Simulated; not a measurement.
# GdCuRu3, r2SCAN +U: a self-consistent calculation at fixed positions

Program: an electronic-structure code (development build), plane waves with its own PAW datasets. The cell is a known structure type with other elements put in, at an estimated volume. It was generated, and needn't be a real material.

## Input

Lengths are in Å, energies in eV and positions fractional. Keys for the starting density, mixing and convergence are left out.

```yaml
crystal:
  lattice:
    - [0.0, 3.956851, 0.0]
    - [3.956851, 0.0, 0.0]
    - [1.978425, 1.978425, -5.059034]
  symmetry: { detect: false, time_reversal: true }
  atoms:
    - { symbol: Gd, position: [0.11609, 0.11609, 0.76782] }
    - { symbol: Cu, position: [0.5141, 0.5141, 0.9718] }
    - { symbol: Ru, position: [0.86627, 0.36627, 0.26746] }
    - { symbol: Ru, position: [0.36627, 0.86627, 0.26746] }
    - { symbol: Ru, position: [0.7359, 0.7359, 0.5282] }
kpoints:
  mp_grid: { grid: [5, 5, 4], shift: [0.5, 0.5, 0.0] }
magnetization:
  spin_polarized: false
scf:
  occupations: { method: fermi_dirac }
hamiltonian:
  pseudopotentials: { kind: paw }
  xc: r2scan
  hubbard:
    projectors: all-electron-ortho-atomic
    sites:
      - { species: Cu, l: d, u_eff: 6.68 }
      - { species: Gd, l: f, u_eff: 2.22 }
      - { species: Ru, l: d, u_eff: 1.14 }
basis:
  ecutwfc: 500
```

## Result

- Free energy: -33635.4056 eV per cell, -6727.0811 eV per atom (its zero depends on the PAW datasets)
- Energy extrapolated to zero smearing: -33635.2921 eV per cell
- Valence electrons: 85
- k-points at the start of the run: 51
- Spin: not polarised

Electrons near each atom are the smooth valence density's integral over a sphere (radii in Å: Gd 1.40, Cu 1.40, Ru 1.40). The spheres may overlap, only waves up to 11 Å⁻¹ are summed, and the values aren't ionic charges.

| Atom | Electrons |
|---|---|
| Gd 1 | 15.93 |
| Cu 2 | 19.31 |
| Ru 3 | 15.47 |
| Ru 4 | 15.47 |
| Ru 5 | 15.80 |

Eigenvalues of the Hubbard occupation matrices (for one spin):

- Gd 1 4f: 0.00 0.00 0.01 0.92 0.93 0.96 0.97
- Cu 2 3d: 0.97 0.97 0.97 0.98 0.99
- Ru 3 4d: 0.70 0.71 0.72 0.75 0.79
- Ru 4 4d: 0.70 0.71 0.72 0.75 0.79
- Ru 5 4d: 0.69 0.72 0.73 0.74 0.74

Long-wave Fourier components of the smooth valence density, as its integral over the cell times exp(-iG·r), in electrons:

| h k l | d, Å | Re | Im |
|---|---|---|---|
| 0 0 1 | 5.059 | 2.59 | -6.60 |
| 0 1 0 | 3.685 | -7.65 | 4.48 |
| 1 0 0 | 3.685 | -7.65 | 4.48 |
| 0 1 1 | 3.685 | -7.65 | -4.48 |
| 1 0 1 | 3.685 | -7.65 | -4.48 |
| 1 -1 0 | 2.798 | 15.0 | 0.00 |
| 1 1 1 | 2.798 | 15.0 | 0.00 |
| 0 1 -1 | 2.567 | -16.2 | -11.8 |
| 1 0 -1 | 2.567 | -16.2 | -11.8 |
| 0 1 2 | 2.567 | -16.2 | 11.8 |
| 1 0 2 | 2.567 | -16.2 | 11.8 |
| 0 0 2 | 2.530 | -4.28 | 7.52 |
| 1 1 0 | 2.448 | 8.01 | -27.7 |
| 1 -1 1 | 2.448 | 8.01 | 27.7 |

This state isn't known to be the ground state.
